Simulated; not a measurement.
# F16K4Au4, r2SCAN: a self-consistent calculation at fixed positions

Program: an electronic-structure code (development build), plane waves with its own PAW datasets. The cell is disordered. It was generated, and needn't be a real material.

## Input

Lengths are in Å, energies in eV and positions fractional. Keys for the starting density, mixing and convergence are left out.

```yaml
crystal:
  lattice:
    - [7.946534, 0.898735, 0.583002]
    - [0.569399, 7.008224, -4.331348]
    - [-1.695961, 1.154449, 7.185539]
  atoms:
    - { symbol: F, position: [0.524786, 0.357491, 0.716024] }
    - { symbol: F, position: [0.072145, 0.216458, 0.327149] }
    - { symbol: F, position: [0.891709, 0.567272, 0.577129] }
    - { symbol: F, position: [0.238172, 0.3415, 0.134404] }
    - { symbol: F, position: [0.021271, 0.986826, 0.783297] }
    - { symbol: F, position: [0.061756, 0.526206, 0.083609] }
    - { symbol: F, position: [0.817208, 0.134166, 0.26745] }
    - { symbol: F, position: [0.190009, 0.794555, 0.246286] }
    - { symbol: F, position: [0.543591, 0.909006, 0.456981] }
    - { symbol: F, position: [0.579709, 0.297494, 0.249914] }
    - { symbol: F, position: [0.846731, 0.514717, 0.947199] }
    - { symbol: F, position: [0.928503, 0.780104, 0.90455] }
    - { symbol: F, position: [0.378217, 0.685099, 0.80894] }
    - { symbol: F, position: [0.831082, 0.251005, 0.718483] }
    - { symbol: F, position: [0.661707, 0.614059, 0.829427] }
    - { symbol: F, position: [0.259415, 0.583731, 0.247756] }
    - { symbol: K, position: [0.881085, 0.829615, 0.375066] }
    - { symbol: K, position: [0.362568, 0.008303, 0.159297] }
    - { symbol: K, position: [0.186044, 0.263817, 0.726689] }
    - { symbol: K, position: [0.668966, 0.043515, 0.856861] }
    - { symbol: Au, position: [0.318501, 0.827003, 0.573327] }
    - { symbol: Au, position: [0.868828, 0.387038, 0.196901] }
    - { symbol: Au, position: [0.36189, 0.44548, 0.469795] }
    - { symbol: Au, position: [0.505603, 0.491434, 0.066318] }
kpoints:
  mp_grid: { grid: [3, 3, 3], shift: [0.0, 0.0, 0.0] }
magnetization:
  spin_polarized: false
scf:
  occupations: { method: fermi_dirac }
  lower_state_search: "off"
hamiltonian:
  pseudopotentials: { kind: paw }
  xc: r2scan
basis:
  ecutwfc: 500
```

## Result

- Free energy: -71751.2244 eV per cell, -2989.6343 eV per atom (its zero depends on the PAW datasets)
- Energy extrapolated to zero smearing: -71750.7932 eV per cell
- Valence electrons: 224
- k-points at the start of the run: 14
- Spin: not polarised

Electrons near each atom are the smooth valence density's integral over a sphere (radii in Å: F 0.96, K 1.40, Au 1.40). The spheres may overlap, only waves up to 11 Å⁻¹ are summed, and the values aren't ionic charges.

| Atom | Electrons |
|---|---|
| F 1 | 6.57 |
| F 2 | 6.56 |
| F 3 | 6.47 |
| F 4 | 6.59 |
| F 5 | 6.52 |
| F 6 | 6.52 |
| F 7 | 6.51 |
| F 8 | 6.56 |
| F 9 | 6.62 |
| F 10 | 6.58 |
| F 11 | 6.42 |
| F 12 | 6.42 |
| F 13 | 6.56 |
| F 14 | 6.48 |
| F 15 | 6.43 |
| F 16 | 6.55 |
| K 17 | 7.79 |
| K 18 | 7.79 |
| K 19 | 7.79 |
| K 20 | 7.79 |
| Au 21 | 17.46 |
| Au 22 | 17.33 |
| Au 23 | 17.40 |
| Au 24 | 17.41 |

Long-wave Fourier components of the smooth valence density, as the integral over the cell of the density times exp(-iG·r), in electrons:

| h k l | d, Å | Re | Im |
|---|---|---|---|
| 1 0 0 | 7.917 | -8.66 | -10.7 |
| 0 1 0 | 7.585 | -41.6 | -6.18 |
| 0 0 1 | 6.852 | 1.71 | -18.5 |
| 0 1 -1 | 6.438 | -1.61 | -26.4 |
| 1 1 0 | 5.706 | 28.0 | -4.62 |
| 1 0 -1 | 5.450 | 14.9 | 30.8 |
| 1 1 -1 | 5.433 | -9.42 | -4.03 |
| 1 -1 0 | 5.274 | -6.24 | 4.67 |
| 1 0 1 | 4.948 | 0.22 | 15.0 |
| 1 -1 1 | 4.648 | 10.7 | 1.15 |
| 0 1 1 | 4.334 | -36.4 | 7.28 |
| 0 2 -1 | 4.025 | 5.60 | -10.9 |
| 2 0 0 | 3.959 | -1.18 | 41.6 |
| 1 -1 -1 | 3.829 | 1.47 | -27.5 |

This state isn't known to be the ground state.
